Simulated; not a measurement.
# Se4Tl2Fe2, r2SCAN: a self-consistent calculation at fixed positions

Program: an electronic-structure code (development build), plane waves with its own PAW datasets. The cell is disordered. It was generated, and needn't be a real material.

## Input

Lengths are in Å, energies in eV and positions fractional. Keys for the starting density, mixing and convergence are left out.

```yaml
crystal:
  lattice:
    - [6.377028, 1.072145, 0.348575]
    - [-0.555881, 5.704584, -0.640555]
    - [0.912934, 0.632166, 5.598725]
  atoms:
    - { symbol: Se, position: [0.6477, 0.000505, 0.476109] }
    - { symbol: Se, position: [0.099393, 0.945446, 0.367803] }
    - { symbol: Tl, position: [0.523139, 0.631239, 0.165391] }
    - { symbol: Tl, position: [0.855923, 0.132992, 0.967789] }
    - { symbol: Fe, position: [0.864099, 0.621029, 0.692927] }
    - { symbol: Fe, position: [0.381543, 0.126126, 0.951949] }
    - { symbol: Se, position: [0.087789, 0.541003, 0.084188] }
    - { symbol: Se, position: [0.265158, 0.339927, 0.536315] }
kpoints:
  mp_grid: { grid: [3, 3, 3], shift: [0.5, 0.0, 0.0] }
magnetization:
  spin_polarized: false
scf:
  occupations: { method: fermi_dirac, width: 0.0231 }
  lower_state_search: "off"
hamiltonian:
  pseudopotentials: { kind: paw }
  xc: r2scan
basis:
  ecutwfc: 500
```

## Result

- Free energy: -53793.2139 eV per cell, -6724.1517 eV per atom (its zero depends on the PAW datasets)
- Energy extrapolated to zero smearing: -53793.2022 eV per cell
- Valence electrons: 122
- k-points at the start of the run: 14
- Spin: not polarised

Electrons near each atom are the smooth valence density's integral over a sphere (radii in Å: Se 1.40, Tl 1.40, Fe 1.40). The spheres may overlap, only waves up to 11 Å⁻¹ are summed, and the values aren't ionic charges.

| Atom | Electrons |
|---|---|
| Se 1 | 14.81 |
| Se 2 | 14.77 |
| Tl 3 | 11.22 |
| Tl 4 | 11.21 |
| Fe 5 | 14.88 |
| Fe 6 | 14.88 |
| Se 7 | 14.82 |
| Se 8 | 14.77 |

Long-wave Fourier components of the smooth valence density, as the integral over the cell of the density times exp(-iG·r), in electrons:

| h k l | d, Å | Re | Im |
|---|---|---|---|
| 1 0 0 | 6.290 | 8.79 | -7.52 |
| 0 1 0 | 5.753 | 5.77 | -4.03 |
| 0 0 1 | 5.554 | -0.70 | -5.71 |
| 1 0 1 | 4.739 | -11.8 | -0.58 |
| 1 1 0 | 4.397 | -26.7 | 16.8 |
| 1 -1 0 | 4.108 | 4.21 | -2.37 |
| 0 1 -1 | 4.057 | -18.3 | 1.00 |
| 0 1 1 | 3.937 | -1.43 | -10.4 |
| 1 0 -1 | 3.756 | 10.8 | -4.38 |
| 1 1 1 | 3.705 | 0.86 | -32.3 |
| 1 -1 1 | 3.613 | -3.66 | -3.31 |
| 1 1 -1 | 3.237 | 6.61 | 13.5 |
| 2 0 0 | 3.145 | -0.97 | -1.05 |
| 1 -1 -1 | 3.061 | -26.8 | -1.93 |

This state isn't known to be the ground state. Spin polarisation was switched off, and a magnetic state may lie much lower.
